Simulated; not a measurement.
# Ir9Mo4, a composed functional: a self-consistent calculation at fixed positions

Program: an electronic-structure code (development build), plane waves with its own PAW datasets. The system is an isolated atom, molecule or cluster in a periodic box.

## Input

Lengths are in Å, energies in eV and positions fractional. Keys for the starting density, mixing and convergence are left out.

```yaml
crystal:
  lattice:
    - [15.176985, 0.0, 0.0]
    - [0.0, 15.176985, 0.0]
    - [0.0, 0.0, 15.176985]
  atoms:
    - { symbol: Ir, position: [0.5, 0.5, 0.5] }
    - { symbol: Ir, position: [0.586974192, 0.449785441, 0.638735408] }
    - { symbol: Mo, position: [0.49998264, 0.600038226, 0.361264592] }
    - { symbol: Ir, position: [0.586974192, 0.449785441, 0.361264592] }
    - { symbol: Ir, position: [0.58662699, 0.650042304, 0.5] }
    - { symbol: Mo, position: [0.49998264, 0.600038226, 0.638735408] }
    - { symbol: Mo, position: [0.673583822, 0.49978952, 0.5] }
    - { symbol: Mo, position: [0.326381457, 0.49978952, 0.5] }
    - { symbol: Ir, position: [0.413025808, 0.449785441, 0.361264592] }
    - { symbol: Ir, position: [0.413025808, 0.349356324, 0.5] }
    - { symbol: Ir, position: [0.41337301, 0.650042304, 0.5] }
    - { symbol: Ir, position: [0.673601182, 0.599827745, 0.638735408] }
    - { symbol: Ir, position: [0.413025808, 0.449785441, 0.638735408] }
kpoints:
  mp_grid: { grid: [1, 1, 1], shift: [0.0, 0.0, 0.0] }
magnetization:
  spin_polarized: false
scf:
  occupations: { method: fermi_dirac }
  lower_state_search: "off"
hamiltonian:
  pseudopotentials: { kind: paw }
  xc:
    exchange: { pbe: { weight: 1.0, kappa: 0.502, mu: 0.1749 } }
    correlation: pbe
basis:
  ecutwfc: 420
```

## Result

- Free energy: -126352.3382 eV per cell, -9719.4106 eV per atom (its zero depends on the PAW datasets)
- Energy extrapolated to zero smearing: -126351.8247 eV per cell
- Valence electrons: 209
- k-points at the start of the run: 1
- Spin: not polarised

Electrons near each atom are the smooth valence density's integral over a sphere (radii in Å: Ir 1.40, Mo 1.40). The spheres may overlap, only waves up to 11 Å⁻¹ are summed, and the values aren't ionic charges.

| Atom | Electrons |
|---|---|
| Ir 1 | 16.43 |
| Ir 2 | 15.87 |
| Mo 3 | 12.58 |
| Ir 4 | 15.82 |
| Ir 5 | 16.00 |
| Mo 6 | 12.65 |
| Mo 7 | 12.56 |
| Mo 8 | 12.54 |
| Ir 9 | 15.91 |
| Ir 10 | 15.78 |
| Ir 11 | 15.93 |
| Ir 12 | 15.83 |
| Ir 13 | 15.91 |

Long-wave Fourier components of the smooth valence density, as its integral over the cell times exp(-iG·r), in electrons:

| h k l | d, Å | Re | Im |
|---|---|---|---|
| 0 0 1 | 15.177 | -165 | 12.7 |
| 0 1 0 | 15.177 | -172 | 18.4 |
| 1 0 0 | 15.177 | -163 | 6.11 |
| 0 1 1 | 10.732 | 126 | -26.4 |
| 0 1 -1 | 10.732 | 140 | -6.24 |
| 1 0 1 | 10.732 | 117 | -6.64 |
| 1 0 -1 | 10.732 | 139 | 4.93 |
| 1 1 0 | 10.732 | 118 | -20.6 |
| 1 -1 0 | 10.732 | 149 | 7.14 |
| 1 1 1 | 8.762 | -78.1 | 13.5 |
| 1 1 -1 | 8.762 | -102 | 16.9 |
| 1 -1 1 | 8.762 | -109 | 0.67 |
| 1 -1 -1 | 8.762 | -120 | -21.0 |
| 0 0 2 | 7.588 | 69.6 | -15.2 |

This state isn't known to be the ground state.
